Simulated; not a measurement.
# In4S2, a composed functional: a self-consistent calculation at fixed positions

Program: an electronic-structure code (development build), plane waves with its own PAW datasets. The cell is a crystal's, with a point defect. It was generated, and needn't be a real material.

## Input

Lengths are in Å, energies in eV and positions fractional. Keys for the starting density, mixing and convergence are left out.

```yaml
crystal:
  lattice:
    - [6.202926, 0.059979, -0.093639]
    - [-3.04952, 5.183372, -0.143538]
    - [-0.122322, -0.287137, 7.85912]
  atoms:
    - { symbol: In, position: [0.370406, 0.686118, 0.253582] }
    - { symbol: S, position: [0.64959, 0.325014, 0.731779] }
    - { symbol: In, position: [0.009508, 0.999919, 0.002937] }
    - { symbol: In, position: [0.95664, 0.003975, 0.494827] }
    - { symbol: In, position: [0.654743, 0.339902, 0.228581] }
    - { symbol: S, position: [0.341944, 0.678954, 0.748161] }
kpoints:
  mp_grid: { grid: [4, 4, 3], shift: [0.5, 0.5, 0.5] }
magnetization:
  spin_polarized: false
scf:
  occupations: { method: fermi_dirac }
  lower_state_search: "off"
hamiltonian:
  pseudopotentials: { kind: paw }
  xc: { exchange: r2scan, correlation: pbesol }
basis:
  ecutwfc: 500
```

## Result

- Free energy: -24294.6484 eV per cell, -4049.1081 eV per atom (its zero depends on the PAW datasets)
- Energy extrapolated to zero smearing: -24294.5710 eV per cell
- Valence electrons: 64
- k-points at the start of the run: 24
- Spin: not polarised

Electrons near each atom are the smooth valence density's integral over a sphere (radii in Å: In 1.40, S 1.32). The spheres may overlap, only waves up to 11 Å⁻¹ are summed, and the values aren't ionic charges.

| Atom | Electrons |
|---|---|
| In 1 | 11.19 |
| S 2 | 4.86 |
| In 3 | 11.13 |
| In 4 | 11.13 |
| In 5 | 11.19 |
| S 6 | 4.86 |

Long-wave Fourier components of the smooth valence density, as its integral over the cell times exp(-iG·r), in electrons:

| h k l | d, Å | Re | Im |
|---|---|---|---|
| 0 0 1 | 7.841 | 0.62 | -13.0 |
| 1 0 0 | 5.369 | 1.93 | 3.10 |
| 1 -1 0 | 5.285 | 7.38 | 2.23 |
| 0 1 0 | 5.202 | 6.88 | 0.59 |
| 1 0 -1 | 4.566 | -1.08 | -9.20 |
| 0 1 -1 | 4.487 | -1.11 | -5.35 |
| 1 -1 1 | 4.406 | 0.51 | -1.31 |
| 1 -1 -1 | 4.359 | -0.07 | -7.46 |
| 1 0 1 | 4.305 | 1.18 | 4.51 |
| 0 1 1 | 4.197 | 0.36 | 3.94 |
| 0 0 2 | 3.920 | -7.24 | -2.70 |
| 1 0 -2 | 3.266 | 26.6 | -0.35 |
| 0 1 -2 | 3.246 | 28.5 | -2.71 |
| 1 -1 2 | 3.166 | 21.2 | 2.82 |

This state isn't known to be the ground state.
